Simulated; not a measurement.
# BiCSe2, r2SCAN0: a self-consistent calculation at fixed positions

Program: an electronic-structure code (development build), plane waves with its own PAW datasets. The cell is a known structure type with other elements put in, then strained and with its atoms displaced. It was generated, and needn't be a real material.

## Input

Lengths are in Å, energies in eV and positions fractional. Keys for the starting density, mixing and convergence are left out.

```yaml
crystal:
  lattice:
    - [3.882355, -0.048307, 0.059003]
    - [-1.983013, 3.319503, 0.00218]
    - [-1.848911, 1.188454, 7.248763]
  atoms:
    - { symbol: Bi, position: [0.493725, 0.500607, 0.495785] }
    - { symbol: C, position: [0.981315, 0.987064, 0.008484] }
    - { symbol: Se, position: [0.241231, 0.766064, 0.715804] }
    - { symbol: Se, position: [0.752006, 0.224915, 0.281581] }
kpoints:
  mp_grid: { grid: [3, 3, 2], shift: [0, 0, 0] }
magnetization:
  spin_polarized: false
scf:
  occupations: { method: fermi_dirac }
hamiltonian:
  pseudopotentials: { kind: paw }
  xc: r2scan0
basis:
  ecutwfc: 500
```

## Result

The hybrid ran on the mesh above. Its free energy and density were then corrected to a 6×6×3 mesh, by adding the change that an r2SCAN run showed between the two meshes.

- Free energy: -23606.9655 eV per cell, -5901.7414 eV per atom (its zero depends on the PAW datasets)
- Valence electrons: 51
- k-points at the start of the run: 10
- Spin: not polarised

Electrons near each atom are the smooth valence density's integral over a sphere (radii in Å: Bi 1.40, C 1.06, Se 1.40). The spheres may overlap, only waves up to 11 Å⁻¹ are summed, and the values aren't ionic charges.

| Atom | Electrons |
|---|---|
| Bi 1 | 12.89 |
| C 2 | 2.80 |
| Se 3 | 15.02 |
| Se 4 | 15.05 |

Long-wave Fourier components of the smooth valence density, as its integral over the cell times exp(-iG·r), in electrons:

| h k l | d, Å | Re | Im |
|---|---|---|---|
| 0 0 1 | 7.264 | -15.6 | -0.57 |
| 0 0 2 | 3.632 | -10.3 | -0.13 |
| 1 -1 -1 | 3.333 | -5.45 | 0.04 |
| 1 0 0 | 3.287 | -5.49 | -0.05 |
| 0 1 0 | 3.248 | -3.27 | 0.30 |
| 1 -1 0 | 3.244 | -11.8 | 0.59 |
| 0 1 1 | 3.170 | -11.9 | -0.57 |
| 1 0 -1 | 3.134 | -11.6 | 0.18 |
| 1 0 1 | 2.872 | 30.0 | 1.23 |
| 1 -1 -2 | 2.852 | 29.5 | -0.31 |
| 0 1 -1 | 2.795 | 28.7 | 0.43 |
| 1 -1 1 | 2.693 | 2.21 | -0.51 |
| 0 1 2 | 2.653 | 0.52 | -0.13 |
| 1 0 -2 | 2.591 | 2.26 | 0.48 |

This state isn't known to be the ground state.
